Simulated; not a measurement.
# Co2Se2Ge2, r2SCAN0: a self-consistent calculation at fixed positions

Program: an electronic-structure code (development build), plane waves with its own PAW datasets. The cell is a known structure type with other elements put in, at an estimated volume. It was generated, and needn't be a real material.

## Input

Lengths are in Å, energies in eV and positions fractional. Keys for the starting density, mixing and convergence are left out.

```yaml
crystal:
  lattice:
    - [3.552663, 0.0, 0.0]
    - [0.0, 3.552663, 0.0]
    - [0.0, 0.0, 7.928784]
  atoms:
    - { symbol: Co, position: [0.0, 0.5, 0.263], spin: 3.0 }
    - { symbol: Co, position: [0.5, 0.0, 0.737], spin: 3.0 }
    - { symbol: Se, position: [0.0, 0.5, 0.62] }
    - { symbol: Se, position: [0.5, 0.0, 0.38] }
    - { symbol: Ge, position: [0.0, 0.0, 0.0] }
    - { symbol: Ge, position: [0.5, 0.5, 0.0] }
kpoints:
  mp_grid: { grid: [5, 5, 3], shift: [0, 0, 0] }
magnetization:
  spin_polarized: true
scf:
  occupations: { method: fermi_dirac }
hamiltonian:
  pseudopotentials: { kind: paw }
  xc: r2scan0
basis:
  ecutwfc: 500
```

## Result

- Free energy: -29815.2582 eV per cell, -4969.2097 eV per atom (its zero depends on the PAW datasets)
- Energy extrapolated to zero smearing: -29815.2494 eV per cell
- Valence electrons: 94
- k-points at the start of the run: 12
- Spin: collinear
- Total spin moment of the cell: about 4.9 μB

Electrons near each atom are the smooth valence density's integral over a sphere (radii in Å: Co 1.39, Se 1.40, Ge 1.40). The spheres may overlap, only waves up to 11 Å⁻¹ are summed, and the values aren't ionic charges. The spin moments are the program's own, from other spheres that don't overlap.

| Atom | Electrons | Spin moment, μB |
|---|---|---|
| Co 1 | 16.08 | 2.54 |
| Co 2 | 16.08 | 2.54 |
| Se 3 | 15.04 | -0.03 |
| Se 4 | 15.04 | -0.03 |
| Ge 5 | 13.10 | 0.05 |
| Ge 6 | 13.17 | -0.08 |

Long-wave Fourier components of the smooth valence density, as its integral over the cell times exp(-iG·r), in electrons:

| h k l | d, Å | Re | Im |
|---|---|---|---|
| 0 0 1 | 7.929 | 1.63 | 0.00 |
| 0 0 2 | 3.964 | -3.96 | 0.00 |
| 0 1 0 | 3.553 | -0.06 | 0.00 |
| 1 0 0 | 3.553 | -0.06 | 0.00 |
| 0 1 1 | 3.242 | -0.03 | 10.1 |
| 0 1 -1 | 3.242 | -0.03 | -10.1 |
| 1 0 1 | 3.242 | -0.03 | -10.1 |
| 1 0 -1 | 3.242 | -0.03 | 10.1 |
| 0 1 2 | 2.646 | 0.01 | 16.2 |
| 0 1 -2 | 2.646 | 0.01 | -16.2 |
| 1 0 2 | 2.646 | 0.01 | -16.2 |
| 1 0 -2 | 2.646 | 0.01 | 16.2 |
| 0 0 3 | 2.643 | 36.3 | 0.00 |
| 1 1 0 | 2.512 | -24.4 | 0.00 |

This state isn't known to be the ground state.
